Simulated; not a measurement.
# SnPt, r2SCAN: a self-consistent calculation at fixed positions

Program: an electronic-structure code (development build), plane waves with its own PAW datasets. The system is an isolated atom, molecule or cluster in a periodic box.

## Input

Lengths are in Å, energies in eV and positions fractional. Keys for the starting density, mixing and convergence are left out.

```yaml
crystal:
  lattice:
    - [12.249992, 0.0, 0.0]
    - [0.0, 13.736169, 0.0]
    - [0.0, 0.0, 11.091909]
  atoms:
    - { symbol: Sn, position: [0.005241, 0.663365, 0.168798] }
    - { symbol: Pt, position: [0.067524, 0.858063, 0.172237] }
kpoints:
  mp_grid: { grid: [1, 1, 1], shift: [0.0, 0.0, 0.0] }
magnetization:
  spin_polarized: false
scf:
  occupations: { method: fermi_dirac, width: 0.034 }
  lower_state_search: "off"
hamiltonian:
  pseudopotentials: { kind: paw }
  xc: r2scan
basis:
  ecutwfc: 500
```

## Result

- Free energy: -18569.8590 eV per cell, -9284.9295 eV per atom (its zero depends on the PAW datasets)
- Energy extrapolated to zero smearing: -18569.8590 eV per cell
- Valence electrons: 32
- k-points at the start of the run: 1
- Spin: not polarised

Electrons near each atom are the smooth valence density's integral over a sphere (radii in Å: Sn 1.40, Pt 1.40). The spheres may overlap, only waves up to 11 Å⁻¹ are summed, and the values aren't ionic charges.

| Atom | Electrons |
|---|---|
| Sn 1 | 11.93 |
| Pt 2 | 16.66 |

Long-wave Fourier components of the smooth valence density, as its integral over the cell times exp(-iG·r), in electrons:

| h k l | d, Å | Re | Im |
|---|---|---|---|
| 0 1 0 | 13.736 | 4.31 | 25.3 |
| 1 0 0 | 12.250 | 29.3 | -7.68 |
| 0 0 1 | 11.092 | 14.6 | -26.9 |
| 1 1 0 | 9.143 | 9.15 | 19.0 |
| 1 -1 0 | 9.143 | -2.70 | -27.3 |
| 0 1 1 | 8.630 | 23.0 | 7.86 |
| 0 1 -1 | 8.630 | -19.4 | 15.2 |
| 1 0 1 | 8.222 | 6.90 | -28.1 |
| 1 0 -1 | 8.222 | 19.8 | 21.1 |
| 1 1 1 | 7.055 | 19.9 | 0.96 |
| 1 1 -1 | 7.055 | -12.0 | 16.5 |
| 1 -1 1 | 7.055 | -24.4 | -10.3 |
| 1 -1 -1 | 7.055 | 21.7 | -14.7 |
| 0 2 0 | 6.868 | -9.31 | 5.52 |

This state isn't known to be the ground state.
